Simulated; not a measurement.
# Au4Sc2Se8K2, PBEsol: a self-consistent calculation at fixed positions

Program: an electronic-structure code (development build), plane waves with its own PAW datasets. The cell is a known structure type with other elements put in, at an estimated volume. It was generated, and needn't be a real material.

## Input

Lengths are in Å, energies in eV and positions fractional. Keys for the starting density, mixing and convergence are left out.

```yaml
crystal:
  lattice:
    - [-7.742596, 0.0, 0.0]
    - [0.0, 0.0, 5.680627]
    - [0.0, 9.419632, 2.840313]
  atoms:
    - { symbol: Au, position: [0.75, 0.80683, 0.21514] }
    - { symbol: Au, position: [0.25, 0.02197, 0.78486] }
    - { symbol: Sc, position: [0.75, 0.29605, 0.22026] }
    - { symbol: Sc, position: [0.25, 0.51631, 0.77974] }
    - { symbol: Se, position: [0.75, 0.43802, 0.42476] }
    - { symbol: Se, position: [0.25, 0.86278, 0.57524] }
    - { symbol: K, position: [0.75, 0.83527, 0.63326] }
    - { symbol: K, position: [0.25, 0.46853, 0.36674] }
    - { symbol: Se, position: [0.75, 0.64392, 0.0073] }
    - { symbol: Se, position: [0.25, 0.65122, 0.9927] }
    - { symbol: Au, position: [0.0, 0.3881, 0.0] }
    - { symbol: Au, position: [0.5, 0.3881, 0.0] }
    - { symbol: Se, position: [0.00584, 0.04716, 0.21884] }
    - { symbol: Se, position: [0.99416, 0.266, 0.78116] }
    - { symbol: Se, position: [0.49416, 0.04716, 0.21884] }
    - { symbol: Se, position: [0.50584, 0.266, 0.78116] }
kpoints:
  mp_grid: { grid: [3, 4, 2], shift: [0.0, 0.0, 0.5] }
magnetization:
  spin_polarized: false
scf:
  occupations: { method: fermi_dirac, width: 0.1451 }
  lower_state_search: "off"
hamiltonian:
  pseudopotentials: { kind: paw }
  xc: pbesol
basis:
  ecutwfc: 420
```

## Result

- Free energy: -102684.9605 eV per cell, -6417.8100 eV per atom (its zero depends on the PAW datasets)
- Energy extrapolated to zero smearing: -102684.6275 eV per cell
- Valence electrons: 244
- k-points at the start of the run: 8
- Spin: not polarised

Electrons near each atom are the smooth valence density's integral over a sphere (radii in Å: Au 1.40, Sc 1.40, Se 1.40, K 1.40). The spheres may overlap, only waves up to 11 Å⁻¹ are summed, and the values aren't ionic charges.

| Atom | Electrons |
|---|---|
| Au 1 | 18.15 |
| Au 2 | 18.15 |
| Sc 3 | 10.23 |
| Sc 4 | 10.23 |
| Se 5 | 15.11 |
| Se 6 | 15.11 |
| K 7 | 7.80 |
| K 8 | 7.80 |
| Se 9 | 15.33 |
| Se 10 | 15.33 |
| Au 11 | 18.17 |
| Au 12 | 18.17 |
| Se 13 | 15.22 |
| Se 14 | 15.22 |
| Se 15 | 15.22 |
| Se 16 | 15.22 |

Long-wave Fourier components of the smooth valence density, as its integral over the cell times exp(-iG·r), in electrons:

| h k l | d, Å | Re | Im |
|---|---|---|---|
| 0 0 1 | 9.420 | 51.6 | 0.00 |
| 1 0 1 | 5.981 | 52.0 | 0.00 |
| 1 0 -1 | 5.981 | -52.0 | 0.00 |
| 0 1 0 | 5.439 | -14.5 | -19.4 |
| 0 1 1 | 5.439 | -14.5 | -19.4 |
| 0 0 2 | 4.710 | -21.4 | 0.00 |
| 1 1 0 | 4.450 | 1.96 | -16.4 |
| 1 1 1 | 4.450 | -1.96 | 16.4 |
| 1 -1 0 | 4.450 | -1.96 | -16.4 |
| 1 -1 -1 | 4.450 | 1.96 | 16.4 |
| 0 1 2 | 4.213 | -38.9 | -3.76 |
| 0 1 -1 | 4.213 | -38.9 | -3.76 |
| 1 0 2 | 4.024 | 11.1 | 0.00 |
| 1 0 -2 | 4.024 | -11.1 | 0.00 |

This state isn't known to be the ground state.
